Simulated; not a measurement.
# CrSb2O6, a composed functional: a self-consistent calculation at fixed positions

Program: an electronic-structure code (development build), plane waves with its own PAW datasets. The cell is a known structure type with other elements put in, at an estimated volume. It was generated, and needn't be a real material.

## Input

Lengths are in Å, energies in eV and positions fractional. Keys for the starting density, mixing and convergence are left out.

```yaml
crystal:
  lattice:
    - [5.19849195, 0.0, 0.0]
    - [-2.59924147, 4.50202354, 0.0]
    - [0.0, 0.0, 4.65559763]
  atoms:
    - { symbol: Cr, position: [0.0, 0.0, 0.0] }
    - { symbol: Sb, position: [0.33333, 0.66667, 0.5] }
    - { symbol: Sb, position: [0.66667, 0.33333, 0.5] }
    - { symbol: O, position: [0.3565, 0.0, 0.2677] }
    - { symbol: O, position: [0.0, 0.3565, 0.2677] }
    - { symbol: O, position: [0.6435, 0.6435, 0.2677] }
    - { symbol: O, position: [0.0, 0.6435, 0.7323] }
    - { symbol: O, position: [0.6435, 0.0, 0.7323] }
    - { symbol: O, position: [0.3565, 0.3565, 0.7323] }
kpoints:
  mp_grid: { grid: [4, 4, 4], shift: [0.0, 0.0, 0.5] }
magnetization:
  spin_polarized: false
scf:
  occupations: { method: gaussian, width: 0.0126 }
  lower_state_search: "off"
hamiltonian:
  pseudopotentials: { kind: paw }
  xc: { exchange: rpw86, correlation: vwn5 }
basis:
  ecutwfc: 420
```

## Result

- Free energy: -20094.5044 eV per cell, -2232.7227 eV per atom (its zero depends on the PAW datasets)
- Energy extrapolated to zero smearing: -20094.5023 eV per cell
- Valence electrons: 80
- k-points at the start of the run: 10
- Spin: not polarised

Electrons near each atom are the smooth valence density's integral over a sphere (radii in Å: Cr 1.40, Sb 1.40, O 0.95). The spheres may overlap, only waves up to 11 Å⁻¹ are summed, and the values aren't ionic charges.

| Atom | Electrons |
|---|---|
| Cr 1 | 12.91 |
| Sb 2 | 13.92 |
| Sb 3 | 13.92 |
| O 4 | 5.80 |
| O 5 | 5.80 |
| O 6 | 5.80 |
| O 7 | 5.80 |
| O 8 | 5.80 |
| O 9 | 5.80 |

Long-wave Fourier components of the smooth valence density, as its integral over the cell times exp(-iG·r), in electrons:

| h k l | d, Å | Re | Im |
|---|---|---|---|
| 0 0 1 | 4.656 | -14.8 | 0.00 |
| 0 1 0 | 4.502 | -2.42 | 0.00 |
| 1 0 0 | 4.502 | -2.42 | 0.00 |
| 1 -1 0 | 4.502 | -2.42 | 0.00 |
| 0 1 1 | 3.236 | 19.2 | 0.00 |
| 0 1 -1 | 3.236 | 19.2 | 0.00 |
| 1 0 1 | 3.236 | 19.2 | 0.00 |
| 1 0 -1 | 3.236 | 19.2 | 0.00 |
| 1 -1 1 | 3.236 | 19.2 | 0.00 |
| 1 -1 -1 | 3.236 | 19.2 | 0.00 |
| 1 1 0 | 2.599 | 11.9 | 0.00 |
| 1 -2 0 | 2.599 | 11.9 | 0.00 |
| 2 -1 0 | 2.599 | 11.9 | 0.00 |
| 0 0 2 | 2.328 | 0.56 | 0.00 |

This state isn't known to be the ground state.
